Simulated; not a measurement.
# K2Dy2S4, PBE: a self-consistent calculation at fixed positions

Program: an electronic-structure code (development build), plane waves with its own PAW datasets. The cell is strained, with displaced atoms. It was generated, and needn't be a real material.

## Input

Lengths are in Å, energies in eV and positions fractional. Keys for the starting density, mixing and convergence are left out.

```yaml
crystal:
  lattice:
    - [6.100769, 3.622324, -0.035002]
    - [-2.112453, 3.75892, 0.058099]
    - [-2.157273, 1.348514, 7.164847]
  atoms:
    - { symbol: K, position: [0.009562, 0.011793, 0.994381] }
    - { symbol: K, position: [0.500594, 0.550604, 0.97003] }
    - { symbol: Dy, position: [0.252534, 0.209097, 0.464559] }
    - { symbol: Dy, position: [0.715025, 0.752671, 0.47504] }
    - { symbol: S, position: [0.153807, 0.592185, 0.761872] }
    - { symbol: S, position: [0.613743, 0.209245, 0.686304] }
    - { symbol: S, position: [0.335642, 0.919188, 0.277757] }
    - { symbol: S, position: [0.879111, 0.356583, 0.283323] }
kpoints:
  mp_grid: { grid: [3, 5, 3], shift: [0.0, 0.5, 0.5] }
magnetization:
  spin_polarized: false
scf:
  occupations: { method: fermi_dirac }
  lower_state_search: "off"
hamiltonian:
  pseudopotentials: { kind: paw }
  xc: pbe
basis:
  ecutwfc: 420
```

## Result

- Free energy: -27898.9508 eV per cell, -3487.3688 eV per atom (its zero depends on the PAW datasets)
- Energy extrapolated to zero smearing: -27898.1552 eV per cell
- Valence electrons: 82
- k-points at the start of the run: 23
- Spin: not polarised

Electrons near each atom are the smooth valence density's integral over a sphere (radii in Å: K 1.40, Dy 1.40, S 1.32). The spheres may overlap, only waves up to 11 Å⁻¹ are summed, and the values aren't ionic charges.

| Atom | Electrons |
|---|---|
| K 1 | 7.90 |
| K 2 | 7.91 |
| Dy 3 | 17.95 |
| Dy 4 | 17.77 |
| S 5 | 5.22 |
| S 6 | 5.34 |
| S 7 | 5.51 |
| S 8 | 5.30 |

Long-wave Fourier components of the smooth valence density, as the integral over the cell of the density times exp(-iG·r), in electrons:

| h k l | d, Å | Re | Im |
|---|---|---|---|
| 0 0 1 | 7.128 | -23.4 | -5.17 |
| 1 0 0 | 6.985 | -3.98 | -2.72 |
| 1 0 -1 | 5.488 | 6.23 | 0.35 |
| 1 0 1 | 4.605 | 4.21 | -3.47 |
| 0 1 1 | 4.158 | -5.41 | -2.45 |
| 0 1 0 | 4.093 | 3.05 | -0.96 |
| 1 1 0 | 3.656 | -14.6 | -9.36 |
| 1 -1 -1 | 3.610 | -11.9 | 6.82 |
| 0 0 2 | 3.564 | 25.0 | 13.6 |
| 1 1 1 | 3.537 | 23.4 | 11.4 |
| 2 0 0 | 3.493 | -17.2 | -6.31 |
| 1 0 -2 | 3.425 | -7.28 | 2.07 |
| 1 -1 0 | 3.419 | 25.7 | -0.54 |
| 2 0 -1 | 3.377 | 25.3 | -2.36 |

This state isn't known to be the ground state. Spin polarisation was switched off, and a magnetic state may lie much lower.
